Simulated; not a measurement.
# GeMg2S4Ba, PBE: a self-consistent calculation at fixed positions

Program: an electronic-structure code (development build), plane waves with its own PAW datasets. The cell is a known structure type with other elements put in, at an estimated volume. It was generated, and needn't be a real material.

## Input

Lengths are in Å, energies in eV and positions fractional. Keys for the starting density, mixing and convergence are left out.

```yaml
crystal:
  lattice:
    - [-3.349089, 3.349089, 3.932285]
    - [3.349089, -3.349089, 3.932285]
    - [3.349089, 3.349089, -3.932285]
  atoms:
    - { symbol: Ge, position: [0.5, 0.5, 0.0] }
    - { symbol: Mg, position: [0.75, 0.25, 0.5] }
    - { symbol: Mg, position: [0.25, 0.75, 0.5] }
    - { symbol: S, position: [0.5323, 0.5323, 0.3766] }
    - { symbol: S, position: [0.4677, 0.8443, 0.0] }
    - { symbol: S, position: [0.1557, 0.1557, 0.6234] }
    - { symbol: S, position: [0.8443, 0.4677, 0.0] }
    - { symbol: Ba, position: [0.0, 0.0, 0.0] }
kpoints:
  mp_grid: { grid: [4, 4, 4], shift: [0.5, 0.5, 0.5] }
magnetization:
  spin_polarized: false
scf:
  occupations: { method: fermi_dirac }
  lower_state_search: "off"
hamiltonian:
  pseudopotentials: { kind: paw }
  xc: pbe
basis:
  ecutwfc: 420
```

## Result

- Free energy: -17707.2026 eV per cell, -2213.4003 eV per atom (its zero depends on the PAW datasets)
- Energy extrapolated to zero smearing: -17707.1378 eV per cell
- Valence electrons: 68
- k-points at the start of the run: 11
- Spin: not polarised

Electrons near each atom are the smooth valence density's integral over a sphere (radii in Å: Ge 1.40, Mg 1.40, S 1.32, Ba 1.40). The spheres may overlap, only waves up to 11 Å⁻¹ are summed, and the values aren't ionic charges.

| Atom | Electrons |
|---|---|
| Ge 1 | 13.67 |
| Mg 2 | 8.96 |
| Mg 3 | 8.96 |
| S 4 | 5.49 |
| S 5 | 5.49 |
| S 6 | 5.49 |
| S 7 | 5.49 |
| Ba 8 | 7.40 |

Long-wave Fourier components of the smooth valence density, as its integral over the cell times exp(-iG·r), in electrons:

| h k l | d, Å | Re | Im |
|---|---|---|---|
| 0 1 0 | 5.099 | -9.19 | 0.00 |
| 0 1 -1 | 5.099 | -9.19 | 0.00 |
| 1 0 0 | 5.099 | -9.19 | 0.00 |
| 1 0 -1 | 5.099 | -9.19 | 0.00 |
| 0 0 1 | 4.736 | 3.64 | 0.00 |
| 1 -1 0 | 4.736 | 3.64 | 0.00 |
| 1 1 -1 | 3.932 | -5.43 | 0.00 |
| 1 -1 1 | 3.349 | 20.1 | 0.00 |
| 1 -1 -1 | 3.349 | 20.1 | 0.00 |
| 0 2 -1 | 3.026 | 26.6 | 8.60 |
| 1 1 0 | 3.026 | 26.6 | -8.60 |
| 1 1 -2 | 3.026 | 26.6 | -8.60 |
| 2 0 -1 | 3.026 | 26.6 | 8.60 |
| 0 1 1 | 2.799 | -4.83 | 5.09 |

This state isn't known to be the ground state.
